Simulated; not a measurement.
# I6Cs2Sn, PBE: a self-consistent calculation at fixed positions

Program: an electronic-structure code (development build), plane waves with its own PAW datasets. The cell is disordered. It was generated, and needn't be a real material.

## Input

Lengths are in Å, energies in eV and positions fractional. Keys for the starting density, mixing and convergence are left out.

```yaml
crystal:
  lattice:
    - [7.149109, 0.986868, 0.108695]
    - [-0.671784, 7.860196, -1.247712]
    - [-0.477914, 0.438378, 7.211878]
  atoms:
    - { symbol: I, position: [0.333887, 0.922159, 0.442709] }
    - { symbol: I, position: [0.559427, 0.186077, 0.210108] }
    - { symbol: I, position: [0.137671, 0.265914, 0.082521] }
    - { symbol: I, position: [0.009839, 0.698802, 0.788391] }
    - { symbol: I, position: [0.084195, 0.59807, 0.359231] }
    - { symbol: I, position: [0.932229, 0.94734, 0.207782] }
    - { symbol: Cs, position: [0.755836, 0.132113, 0.711865] }
    - { symbol: Cs, position: [0.518055, 0.689408, 0.981628] }
    - { symbol: Sn, position: [0.66019, 0.548632, 0.471627] }
kpoints:
  mp_grid: { grid: [3, 3, 3], shift: [0.5, 0.0, 0.0] }
magnetization:
  spin_polarized: false
scf:
  occupations: { method: fermi_dirac }
  lower_state_search: "off"
hamiltonian:
  pseudopotentials: { kind: paw }
  xc: pbe
basis:
  ecutwfc: 420
```

## Result

- Free energy: -62445.6352 eV per cell, -6938.4039 eV per atom (its zero depends on the PAW datasets)
- Energy extrapolated to zero smearing: -62445.4948 eV per cell
- Valence electrons: 134
- k-points at the start of the run: 14
- Spin: not polarised

Electrons near each atom are the smooth valence density's integral over a sphere (radii in Å: I 1.40, Cs 1.40, Sn 1.40). The spheres may overlap, only waves up to 11 Å⁻¹ are summed, and the values aren't ionic charges.

| Atom | Electrons |
|---|---|
| I 1 | 15.07 |
| I 2 | 15.03 |
| I 3 | 15.04 |
| I 4 | 15.07 |
| I 5 | 14.98 |
| I 6 | 15.04 |
| Cs 7 | 6.68 |
| Cs 8 | 6.68 |
| Sn 9 | 11.93 |

Long-wave Fourier components of the smooth valence density, as its integral over the cell times exp(-iG·r), in electrons:

| h k l | d, Å | Re | Im |
|---|---|---|---|
| 0 1 0 | 7.946 | 5.71 | 11.6 |
| 0 0 1 | 7.206 | -6.03 | -34.1 |
| 1 0 0 | 7.204 | 17.2 | -3.36 |
| 0 1 -1 | 5.590 | 21.0 | -7.48 |
| 1 1 0 | 5.462 | -2.77 | 15.4 |
| 1 -1 0 | 5.221 | -10.1 | -18.0 |
| 1 0 -1 | 5.194 | 18.2 | -4.17 |
| 0 1 1 | 5.117 | -9.68 | -30.7 |
| 1 0 1 | 5.001 | 2.91 | 2.39 |
| 1 1 -1 | 4.553 | -11.6 | 10.0 |
| 1 -1 1 | 4.291 | 21.9 | 16.8 |
| 1 1 1 | 4.176 | -0.56 | 11.9 |
| 1 -1 -1 | 4.167 | 21.0 | 23.5 |
| 0 2 0 | 3.973 | -5.59 | -20.9 |

This state isn't known to be the ground state.
